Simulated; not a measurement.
# BiMgF4, PBE: a self-consistent calculation at fixed positions

Program: an electronic-structure code (development build), plane waves with its own PAW datasets. The cell is a known structure type with other elements put in, at an estimated volume. It was generated, and needn't be a real material.

## Input

Lengths are in Å, energies in eV and positions fractional. Keys for the starting density, mixing and convergence are left out.

```yaml
crystal:
  lattice:
    - [3.668554, 0.0, 0.0]
    - [0.0, 3.668554, 0.0]
    - [0.0, 0.0, 6.458522]
  atoms:
    - { symbol: Bi, position: [0.0, 0.0, 0.0] }
    - { symbol: Mg, position: [0.5, 0.5, 0.5] }
    - { symbol: F, position: [0.5, 0.0, 0.5] }
    - { symbol: F, position: [0.0, 0.5, 0.5] }
    - { symbol: F, position: [0.5, 0.5, 0.21] }
    - { symbol: F, position: [0.5, 0.5, 0.79] }
kpoints:
  mp_grid: { grid: [5, 5, 3], shift: [0.0, 0.0, 0.0] }
magnetization:
  spin_polarized: false
scf:
  occupations: { method: fermi_dirac }
  lower_state_search: "off"
hamiltonian:
  pseudopotentials: { kind: paw }
  xc: pbe
basis:
  ecutwfc: 420
```

## Result

- Free energy: -17555.9187 eV per cell, -2925.9864 eV per atom (its zero depends on the PAW datasets)
- Energy extrapolated to zero smearing: -17555.8926 eV per cell
- Valence electrons: 53
- k-points at the start of the run: 12
- Spin: not polarised

Electrons near each atom are the smooth valence density's integral over a sphere (radii in Å: Bi 1.40, Mg 1.40, F 0.96). The spheres may overlap, only waves up to 11 Å⁻¹ are summed, and the values aren't ionic charges.

| Atom | Electrons |
|---|---|
| Bi 1 | 12.30 |
| Mg 2 | 11.40 |
| F 3 | 6.79 |
| F 4 | 6.79 |
| F 5 | 6.66 |
| F 6 | 6.66 |

Long-wave Fourier components of the smooth valence density, as its integral over the cell times exp(-iG·r), in electrons:

| h k l | d, Å | Re | Im |
|---|---|---|---|
| 0 0 1 | 6.458 | -6.80 | 0.00 |
| 0 1 0 | 3.669 | -10.5 | 0.00 |
| 1 0 0 | 3.669 | -10.5 | 0.00 |
| 0 0 2 | 3.229 | 17.5 | 0.00 |
| 0 1 1 | 3.190 | 12.6 | 0.00 |
| 0 1 -1 | 3.190 | 12.6 | 0.00 |
| 1 0 1 | 3.190 | 12.6 | 0.00 |
| 1 0 -1 | 3.190 | 12.6 | 0.00 |
| 1 1 0 | 2.594 | 13.1 | 0.00 |
| 1 -1 0 | 2.594 | 13.1 | 0.00 |
| 0 1 2 | 2.424 | 8.06 | 0.00 |
| 0 1 -2 | 2.424 | 8.06 | 0.00 |
| 1 0 2 | 2.424 | 8.06 | 0.00 |
| 1 0 -2 | 2.424 | 8.06 | 0.00 |

This state isn't known to be the ground state.
